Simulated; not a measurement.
# Cs2YCl6Na, a composed functional: a self-consistent calculation at fixed positions

Program: an electronic-structure code (development build), plane waves with its own PAW datasets. The cell is strained, with displaced atoms. It was generated, and needn't be a real material.

## Input

Lengths are in Å, energies in eV and positions fractional. Keys for the starting density, mixing and convergence are left out.

```yaml
crystal:
  lattice:
    - [0.058487, 5.221268, 5.275119]
    - [5.353558, 0.027837, 5.305769]
    - [5.336433, 5.234793, 0.044963]
  atoms:
    - { symbol: Cs, position: [0.237946, 0.26294, 0.250841] }
    - { symbol: Cs, position: [0.74488, 0.763892, 0.752643] }
    - { symbol: "Y", position: [0.014703, 0.98802, 0.997585] }
    - { symbol: Cl, position: [0.764065, 0.224078, 0.254113] }
    - { symbol: Cl, position: [0.246915, 0.756163, 0.251328] }
    - { symbol: Cl, position: [0.235112, 0.753155, 0.745938] }
    - { symbol: Cl, position: [0.751713, 0.246422, 0.76196] }
    - { symbol: Cl, position: [0.240447, 0.260989, 0.751808] }
    - { symbol: Cl, position: [0.752016, 0.741316, 0.249935] }
    - { symbol: Na, position: [0.494337, 0.50458, 0.499504] }
kpoints:
  mp_grid: { grid: [2, 2, 2], shift: [0, 0, 0] }
magnetization:
  spin_polarized: false
scf:
  occupations: { method: fermi_dirac }
hamiltonian:
  pseudopotentials: { kind: paw }
  xc:
    exchange: hjs_pbesol
    correlation: pbesol
    exx: { coeff: 0.307, omega: 0.155 }
basis:
  ecutwfc: 420
```

## Result

The hybrid ran on the mesh above. Its free energy and density were then corrected to a 3×3×3 mesh, by adding the change that a PBEsol run showed between the two meshes.

- Free energy: -22969.6617 eV per cell, -2296.9662 eV per atom (its zero depends on the PAW datasets)
- Valence electrons: 80
- k-points at the start of the run: 8
- Spin: not polarised

Electrons near each atom are the smooth valence density's integral over a sphere (radii in Å: Cs 1.40, Y 1.40, Cl 1.28, Na 1.40). The spheres may overlap, only waves up to 11 Å⁻¹ are summed, and the values aren't ionic charges.

| Atom | Electrons |
|---|---|
| Cs 1 | 6.68 |
| Cs 2 | 6.68 |
| Y 3 | 8.82 |
| Cl 4 | 6.26 |
| Cl 5 | 6.29 |
| Cl 6 | 6.27 |
| Cl 7 | 6.27 |
| Cl 8 | 6.27 |
| Cl 9 | 6.26 |
| Na 10 | 8.39 |

Long-wave Fourier components of the smooth valence density, as its integral over the cell times exp(-iG·r), in electrons:

| h k l | d, Å | Re | Im |
|---|---|---|---|
| 1 1 1 | 6.130 | -0.31 | -0.10 |
| 0 1 0 | 6.087 | 1.30 | 0.92 |
| 0 0 1 | 6.061 | 0.78 | 0.07 |
| 1 0 0 | 6.041 | 2.51 | -0.98 |
| 0 1 1 | 5.315 | 15.3 | 0.13 |
| 1 1 0 | 5.268 | 15.2 | 0.90 |
| 1 0 1 | 5.214 | 15.2 | -0.17 |
| 1 2 1 | 3.768 | 13.1 | -2.63 |
| 1 1 2 | 3.737 | 13.0 | -0.10 |
| 1 0 -1 | 3.715 | 12.9 | 0.23 |
| 2 1 1 | 3.711 | 12.8 | 0.58 |
| 1 -1 0 | 3.708 | 12.9 | 1.36 |
| 0 1 -1 | 3.701 | 12.8 | -0.11 |
| 1 2 2 | 3.217 | -1.96 | 0.48 |

This state isn't known to be the ground state.
